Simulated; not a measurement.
# Se8Fe4Sm4, a composed functional: a self-consistent calculation at fixed positions

Program: an electronic-structure code (development build), plane waves with its own PAW datasets. The cell is a known structure type with other elements put in, then strained and with its atoms displaced. It was generated, and needn't be a real material.

## Input

Lengths are in Å, energies in eV and positions fractional. Keys for the starting density, mixing and convergence are left out.

```yaml
crystal:
  lattice:
    - [6.511234, -0.150385, 0.041555]
    - [-0.166562, 7.374316, -0.016222]
    - [-0.811974, 0.004343, 7.267289]
  atoms:
    - { symbol: Se, position: [0.142157, 0.413601, 0.29071] }
    - { symbol: Se, position: [0.902785, 0.895782, 0.244855] }
    - { symbol: Se, position: [0.910764, 0.624571, 0.741396] }
    - { symbol: Se, position: [0.123697, 0.116725, 0.820961] }
    - { symbol: Fe, position: [0.036317, 0.620184, 0.029213] }
    - { symbol: Fe, position: [0.933532, 0.164544, 0.488009] }
    - { symbol: Fe, position: [0.904936, 0.322901, 0.96223] }
    - { symbol: Fe, position: [0.072635, 0.801724, 0.562987] }
    - { symbol: Sm, position: [0.335089, 0.034645, 0.205407] }
    - { symbol: Sm, position: [0.69907, 0.553601, 0.317029] }
    - { symbol: Sm, position: [0.703784, 0.937804, 0.787081] }
    - { symbol: Sm, position: [0.29147, 0.416378, 0.732322] }
    - { symbol: Se, position: [0.569474, 0.271588, 0.981771] }
    - { symbol: Se, position: [0.399011, 0.76764, 0.516812] }
    - { symbol: Se, position: [0.396405, 0.731521, 0.98363] }
    - { symbol: Se, position: [0.591658, 0.218151, 0.505797] }
kpoints:
  mp_grid: { grid: [3, 3, 3], shift: [0.5, 0.5, 0.0] }
magnetization:
  spin_polarized: false
scf:
  occupations: { method: fermi_dirac, width: 0.1044 }
  lower_state_search: standard
hamiltonian:
  pseudopotentials: { kind: paw }
  xc: { exchange: r2scan, correlation: pbe }
basis:
  ecutwfc: 500
```

## Result

- Free energy: -94783.4249 eV per cell, -5923.9641 eV per atom (its zero depends on the PAW datasets)
- Energy extrapolated to zero smearing: -94782.9212 eV per cell
- Valence electrons: 256
- k-points at the start of the run: 14
- Spin: not polarised

Electrons near each atom are the smooth valence density's integral over a sphere (radii in Å: Se 1.40, Fe 1.40, Sm 1.40). The spheres may overlap, only waves up to 11 Å⁻¹ are summed, and the values aren't ionic charges.

| Atom | Electrons |
|---|---|
| Se 1 | 15.05 |
| Se 2 | 15.11 |
| Se 3 | 15.54 |
| Se 4 | 15.29 |
| Fe 5 | 15.82 |
| Fe 6 | 15.42 |
| Fe 7 | 15.70 |
| Fe 8 | 15.87 |
| Sm 9 | 13.66 |
| Sm 10 | 13.61 |
| Sm 11 | 13.70 |
| Sm 12 | 13.83 |
| Se 13 | 15.37 |
| Se 14 | 15.32 |
| Se 15 | 15.21 |
| Se 16 | 15.29 |

Long-wave Fourier components of the smooth valence density, as its integral over the cell times exp(-iG·r), in electrons:

| h k l | d, Å | Re | Im |
|---|---|---|---|
| 0 1 0 | 7.369 | -3.39 | 0.23 |
| 0 0 1 | 7.272 | 2.63 | 11.1 |
| 1 0 0 | 6.471 | 29.6 | -3.36 |
| 0 1 -1 | 5.186 | -15.7 | -7.21 |
| 0 1 1 | 5.166 | -14.1 | -5.18 |
| 1 0 -1 | 5.107 | -0.18 | -6.49 |
| 1 -1 0 | 4.976 | -18.5 | -2.54 |
| 1 1 0 | 4.755 | 3.64 | 9.41 |
| 1 0 1 | 4.601 | 1.63 | 1.18 |
| 1 -1 -1 | 4.265 | -3.46 | -3.00 |
| 1 1 -1 | 4.133 | -8.88 | -6.60 |
| 1 -1 1 | 3.965 | -21.0 | -3.22 |
| 1 1 1 | 3.842 | -28.0 | -4.72 |
| 0 2 0 | 3.684 | -30.3 | -3.97 |

This state isn't known to be the ground state.
